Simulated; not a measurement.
# GaIr, PBE: a self-consistent calculation at fixed positions

Program: an electronic-structure code (development build), plane waves with its own PAW datasets. The cell is a known structure type with other elements put in, then strained and with its atoms displaced. It was generated, and needn't be a real material.

## Input

Lengths are in Å, energies in eV and positions fractional. Keys for the starting density, mixing and convergence are left out.

```yaml
crystal:
  lattice:
    - [3.094456, -0.074054, 0.016965]
    - [-0.074054, 3.023491, 0.002846]
    - [0.016965, 0.002846, 2.959628]
  atoms:
    - { symbol: Ga, position: [0.009678, 0.996814, 0.033636] }
    - { symbol: Ir, position: [0.495666, 0.517868, 0.520821] }
kpoints:
  mp_grid: { grid: [6, 6, 6], shift: [0.0, 0.5, 0.5] }
magnetization:
  spin_polarized: false
scf:
  occupations: { method: fermi_dirac }
  lower_state_search: "off"
hamiltonian:
  pseudopotentials: { kind: paw }
  xc: pbe
basis:
  ecutwfc: 420
```

## Result

- Free energy: -15719.0025 eV per cell, -7859.5012 eV per atom (its zero depends on the PAW datasets)
- Energy extrapolated to zero smearing: -15718.9911 eV per cell
- Valence electrons: 30
- k-points at the start of the run: 108
- Spin: not polarised

Electrons near each atom are the smooth valence density's integral over a sphere (radii in Å: Ga 1.40, Ir 1.40). The spheres may overlap, only waves up to 11 Å⁻¹ are summed, and the values aren't ionic charges.

| Atom | Electrons |
|---|---|
| Ga 1 | 12.56 |
| Ir 2 | 16.21 |

Long-wave Fourier components of the smooth valence density, as its integral over the cell times exp(-iG·r), in electrons:

| h k l | d, Å | Re | Im |
|---|---|---|---|
| 1 0 0 | 3.092 | -1.07 | -0.85 |
| 0 1 0 | 3.021 | -0.87 | 1.32 |
| 0 0 1 | 2.959 | -0.94 | -0.62 |
| 1 -1 0 | 2.215 | 14.2 | 0.34 |
| 1 0 1 | 2.150 | 13.4 | -2.63 |
| 1 0 -1 | 2.126 | 13.4 | 2.08 |
| 0 1 1 | 2.116 | 13.2 | -2.88 |
| 0 1 -1 | 2.112 | 13.3 | 1.77 |
| 1 1 0 | 2.110 | 13.4 | -0.82 |
| 1 -1 1 | 1.779 | 1.55 | -1.86 |
| 1 -1 -1 | 1.768 | 1.95 | -0.37 |
| 1 1 1 | 1.726 | 1.84 | -0.63 |
| 1 1 -1 | 1.711 | 1.89 | 0.84 |
| 2 0 0 | 1.546 | 8.61 | -0.50 |

This state isn't known to be the ground state.
